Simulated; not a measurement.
# Ti4O6, r2SCAN: a self-consistent calculation at fixed positions

Program: an electronic-structure code (development build), plane waves with its own PAW datasets. The cell is strained, with displaced atoms. It was generated, and needn't be a real material.

## Input

Lengths are in Å, energies in eV and positions fractional. Keys for the starting density, mixing and convergence are left out.

```yaml
crystal:
  lattice:
    - [5.34616491, 0.00945882, -0.02662758]
    - [2.93294046, 4.52184134, -0.0356162]
    - [2.90697452, 1.5827605, 4.25589848]
  atoms:
    - { symbol: Ti, position: [0.10995062, 0.08867482, 0.09069249], spin: 1.0 }
    - { symbol: Ti, position: [0.41013867, 0.38085997, 0.4217379], spin: 1.0 }
    - { symbol: Ti, position: [0.92426547, 0.90527141, 0.88707148], spin: 1.0 }
    - { symbol: Ti, position: [0.59776859, 0.61616847, 0.59740485], spin: 1.0 }
    - { symbol: O, position: [0.70660045, 0.78720282, 0.25710062] }
    - { symbol: O, position: [0.26931848, 0.69369884, 0.77073401] }
    - { symbol: O, position: [0.8199038, 0.24058911, 0.6976727] }
    - { symbol: O, position: [0.28572453, 0.24229453, 0.7208054] }
    - { symbol: O, position: [0.74848381, 0.2926576, 0.22550896] }
    - { symbol: O, position: [0.19471425, 0.78407082, 0.26087048] }
kpoints:
  mp_grid: { grid: [4, 4, 4], shift: [0.0, 0.0, 0.5] }
magnetization:
  spin_polarized: true
scf:
  occupations: { method: fermi_dirac, width: 0.0739 }
hamiltonian:
  pseudopotentials: { kind: paw }
  xc: r2scan
basis:
  ecutwfc: 500
```

## Result

- Free energy: -13404.3271 eV per cell, -1340.4327 eV per atom (its zero depends on the PAW datasets)
- Energy extrapolated to zero smearing: -13404.3176 eV per cell
- Valence electrons: 84
- k-points at the start of the run: 32
- Spin: collinear
- Total spin moment of the cell: about 0.0 μB

Electrons near each atom are the smooth valence density's integral over a sphere (radii in Å: Ti 1.40, O 0.95). The spheres may overlap, only waves up to 11 Å⁻¹ are summed, and the values aren't ionic charges. The spin moments are the program's own, from other spheres that don't overlap.

| Atom | Electrons | Spin moment, μB |
|---|---|---|
| Ti 1 | 16.17 | 0.00 |
| Ti 2 | 16.34 | -0.02 |
| Ti 3 | 15.49 | 0.00 |
| Ti 4 | 16.09 | 0.02 |
| O 5 | 6.35 | 0.00 |
| O 6 | 6.69 | 0.00 |
| O 7 | 6.38 | 0.00 |
| O 8 | 6.93 | 0.00 |
| O 9 | 6.45 | 0.00 |
| O 10 | 6.70 | 0.00 |

Long-wave Fourier components of the smooth valence density, as its integral over the cell times exp(-iG·r), in electrons:

| h k l | d, Å | Re | Im |
|---|---|---|---|
| 1 1 1 | 4.473 | 1.02 | -0.40 |
| 0 0 1 | 4.278 | -2.68 | 1.57 |
| 0 1 0 | 4.244 | 1.50 | -0.22 |
| 1 0 0 | 4.206 | 0.74 | -1.30 |
| 1 1 0 | 3.744 | 20.5 | -1.38 |
| 0 1 1 | 3.715 | 19.9 | 0.02 |
| 1 0 1 | 3.704 | 22.9 | -1.12 |
| 1 1 2 | 2.693 | -28.7 | 0.18 |
| 1 2 1 | 2.691 | -28.9 | 0.64 |
| 2 1 1 | 2.667 | -27.3 | 1.86 |
| 0 1 -1 | 2.600 | 17.5 | 3.45 |
| 1 0 -1 | 2.586 | 17.0 | -2.20 |
| 1 -1 0 | 2.558 | 18.9 | -0.65 |
| 2 2 1 | 2.306 | 0.70 | -0.10 |

This state isn't known to be the ground state.
